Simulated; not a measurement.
# AuY2Si4Al6, r2SCAN: a self-consistent calculation at fixed positions

Program: an electronic-structure code (development build), plane waves with its own PAW datasets. The cell is a known structure type with other elements put in, at an estimated volume. It was generated, and needn't be a real material.

## Input

Lengths are in Å, energies in eV and positions fractional. Keys for the starting density, mixing and convergence are left out.

```yaml
crystal:
  lattice:
    - [2.086986, 3.614765, 0.0]
    - [-2.086986, 3.614765, 0.0]
    - [0.0, -2.409844, 16.778895]
  atoms:
    - { symbol: Au, position: [0.0, 0.0, 0.0] }
    - { symbol: "Y", position: [0.43416, 0.43426, 0.30258] }
    - { symbol: "Y", position: [0.56584, 0.56574, 0.69742] }
    - { symbol: Si, position: [0.13521, 0.13521, 0.40563] }
    - { symbol: Si, position: [0.86479, 0.86479, 0.59437] }
    - { symbol: Al, position: [0.68281, 0.68271, 0.04833] }
    - { symbol: Al, position: [0.31719, 0.31729, 0.95167] }
    - { symbol: Al, position: [0.81467, 0.81457, 0.44391] }
    - { symbol: Al, position: [0.18533, 0.18543, 0.55609] }
    - { symbol: Si, position: [0.73393, 0.73383, 0.20169] }
    - { symbol: Si, position: [0.26607, 0.26617, 0.79831] }
    - { symbol: Al, position: [0.05152, 0.05152, 0.15456] }
    - { symbol: Al, position: [0.94848, 0.94848, 0.84544] }
kpoints:
  mp_grid: { grid: [5, 5, 1], shift: [0.0, 0.0, 0.0] }
magnetization:
  spin_polarized: false
scf:
  occupations: { method: fermi_dirac }
  lower_state_search: "off"
hamiltonian:
  pseudopotentials: { kind: paw }
  xc: r2scan
basis:
  ecutwfc: 500
```

## Result

- Free energy: -26687.5940 eV per cell, -2052.8918 eV per atom (its zero depends on the PAW datasets)
- Energy extrapolated to zero smearing: -26687.5542 eV per cell
- Valence electrons: 75
- k-points at the start of the run: 13
- Spin: not polarised

Electrons near each atom are the smooth valence density's integral over a sphere (radii in Å: Au 1.40, Y 1.40, Si 1.40, Al 1.40). The spheres may overlap, only waves up to 11 Å⁻¹ are summed, and the values aren't ionic charges.

| Atom | Electrons |
|---|---|
| Au 1 | 18.35 |
| Y 2 | 8.86 |
| Y 3 | 8.86 |
| Si 4 | 3.57 |
| Si 5 | 3.57 |
| Al 6 | 2.30 |
| Al 7 | 2.30 |
| Al 8 | 2.20 |
| Al 9 | 2.20 |
| Si 10 | 3.53 |
| Si 11 | 3.53 |
| Al 12 | 2.14 |
| Al 13 | 2.14 |

Long-wave Fourier components of the smooth valence density, as its integral over the cell times exp(-iG·r), in electrons:

| h k l | d, Å | Re | Im |
|---|---|---|---|
| 0 0 1 | 16.779 | 11.0 | 0.00 |
| 0 0 2 | 8.389 | 5.28 | 0.00 |
| 0 0 3 | 5.593 | 24.1 | 0.00 |
| 0 0 4 | 4.195 | 16.1 | 0.00 |
| 0 1 0 | 3.606 | 5.57 | 0.00 |
| 1 0 0 | 3.606 | 5.58 | 0.00 |
| 1 1 -1 | 3.606 | 5.58 | 0.00 |
| 0 1 -1 | 3.578 | 17.1 | 0.00 |
| 1 0 -1 | 3.578 | 17.1 | 0.00 |
| 1 1 0 | 3.578 | 17.1 | 0.00 |
| 0 1 1 | 3.474 | 12.2 | 0.00 |
| 1 0 1 | 3.474 | 12.2 | 0.00 |
| 1 1 -2 | 3.474 | 12.2 | 0.00 |
| 0 1 -2 | 3.402 | 15.7 | 0.00 |

This state isn't known to be the ground state.
